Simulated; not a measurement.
# KErTe2, PBE: a self-consistent calculation at fixed positions

Program: an electronic-structure code (development build), plane waves with its own PAW datasets. The cell matches entry 2000778 of the Crystallography Open Database, at 1.010 times its volume per atom.

## Input

Lengths are in Å, energies in eV and positions fractional. Keys for the starting density, mixing and convergence are left out.

```yaml
crystal:
  lattice:
    - [2.212514, 3.832185, 0.0]
    - [-2.212514, 3.832185, 0.0]
    - [0.0, -2.554787, 8.117569]
  atoms:
    - { symbol: K, position: [0.5, 0.5, 0.5] }
    - { symbol: Er, position: [0.0, 0.0, 0.0] }
    - { symbol: Te, position: [0.26353, 0.26353, 0.79059] }
    - { symbol: Te, position: [0.73647, 0.73647, 0.20941] }
kpoints:
  mp_grid: { grid: [5, 5, 3], shift: [0.0, 0.0, 0.0] }
magnetization:
  spin_polarized: false
scf:
  occupations: { method: fermi_dirac }
  lower_state_search: "off"
hamiltonian:
  pseudopotentials: { kind: paw }
  xc: pbe
basis:
  ecutwfc: 420
```

## Result

- Free energy: -27588.8667 eV per cell, -6897.2167 eV per atom (its zero depends on the PAW datasets)
- Energy extrapolated to zero smearing: -27588.5743 eV per cell
- Valence electrons: 63
- k-points at the start of the run: 24
- Spin: not polarised

Electrons near each atom are the smooth valence density's integral over a sphere (radii in Å: K 1.40, Er 1.40, Te 1.40). The spheres may overlap, only waves up to 11 Å⁻¹ are summed, and the values aren't ionic charges.

| Atom | Electrons |
|---|---|
| K 1 | 7.85 |
| Er 2 | 19.93 |
| Te 3 | 14.21 |
| Te 4 | 14.21 |

Long-wave Fourier components of the smooth valence density, as its integral over the cell times exp(-iG·r), in electrons:

| h k l | d, Å | Re | Im |
|---|---|---|---|
| 0 0 1 | 8.118 | 19.8 | 0.00 |
| 0 0 2 | 4.059 | 2.70 | 0.00 |
| 1 0 0 | 3.786 | 8.52 | 0.00 |
| 0 1 0 | 3.786 | 8.52 | 0.00 |
| 1 1 -1 | 3.786 | 8.52 | 0.00 |
| 1 0 -1 | 3.655 | 0.40 | 0.00 |
| 0 1 -1 | 3.655 | 0.40 | 0.00 |
| 1 1 0 | 3.655 | 0.40 | 0.00 |
| 1 0 1 | 3.243 | 39.6 | 0.00 |
| 1 1 -2 | 3.243 | 39.6 | 0.00 |
| 0 1 1 | 3.243 | 39.6 | 0.00 |
| 0 1 -2 | 3.012 | 1.70 | 0.00 |
| 1 0 -2 | 3.012 | 1.70 | 0.00 |
| 1 1 1 | 3.012 | 1.70 | 0.00 |

This state isn't known to be the ground state.
